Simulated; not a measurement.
# SH2, PBE: a self-consistent calculation at fixed positions

Program: an electronic-structure code (development build), plane waves with its own PAW datasets. The system is an isolated atom, molecule or cluster in a periodic box.

## Input

Lengths are in Å, energies in eV and positions fractional. Keys for the starting density, mixing and convergence are left out.

```yaml
crystal:
  lattice:
    - [9.68909, 0.0, 0.0]
    - [0.0, 9.952152, 0.0]
    - [0.0, 0.0, 8.804993]
  atoms:
    - { symbol: S, position: [0.434484519, 0.542857022, 0.511602814] }
    - { symbol: H, position: [0.443685682, 0.422999934, 0.521889472] }
    - { symbol: H, position: [0.565515481, 0.577000066, 0.478110528] }
kpoints:
  mp_grid: { grid: [1, 1, 1], shift: [0.0, 0.0, 0.0] }
magnetization:
  spin_polarized: false
scf:
  occupations: { method: fermi_dirac }
  lower_state_search: "off"
hamiltonian:
  pseudopotentials: { kind: paw }
  xc: pbe
basis:
  ecutwfc: 420
```

## Result

- Free energy: -933.6585 eV per cell, -311.2195 eV per atom (its zero depends on the PAW datasets)
- Energy extrapolated to zero smearing: -933.6585 eV per cell
- Valence electrons: 8
- k-points at the start of the run: 1
- Spin: not polarised

Electrons near each atom are the smooth valence density's integral over a sphere (radii in Å: S 1.32, H 0.66). The spheres may overlap, only waves up to 11 Å⁻¹ are summed, and the values aren't ionic charges.

| Atom | Electrons |
|---|---|
| S 1 | 5.77 |
| H 2 | 0.92 |
| H 3 | 0.75 |

Long-wave Fourier components of the smooth valence density, as its integral over the cell times exp(-iG·r), in electrons:

| h k l | d, Å | Re | Im |
|---|---|---|---|
| 0 1 0 | 9.952 | -7.09 | 1.54 |
| 1 0 0 | 9.689 | -6.84 | -2.26 |
| 0 0 1 | 8.805 | -7.20 | 0.41 |
| 1 1 0 | 6.942 | 6.39 | 0.73 |
| 1 -1 0 | 6.942 | 5.74 | 3.29 |
| 0 1 1 | 6.595 | 6.36 | -1.72 |
| 0 1 -1 | 6.595 | 6.41 | -1.01 |
| 1 0 1 | 6.516 | 6.37 | 1.65 |
| 1 0 -1 | 6.516 | 5.98 | 2.37 |
| 1 1 1 | 5.452 | -5.90 | -0.30 |
| 1 1 -1 | 5.452 | -5.60 | -1.01 |
| 1 -1 1 | 5.452 | -5.39 | -2.65 |
| 1 -1 -1 | 5.452 | -5.02 | -3.20 |
| 0 2 0 | 4.976 | 4.86 | -2.36 |

This state isn't known to be the ground state.
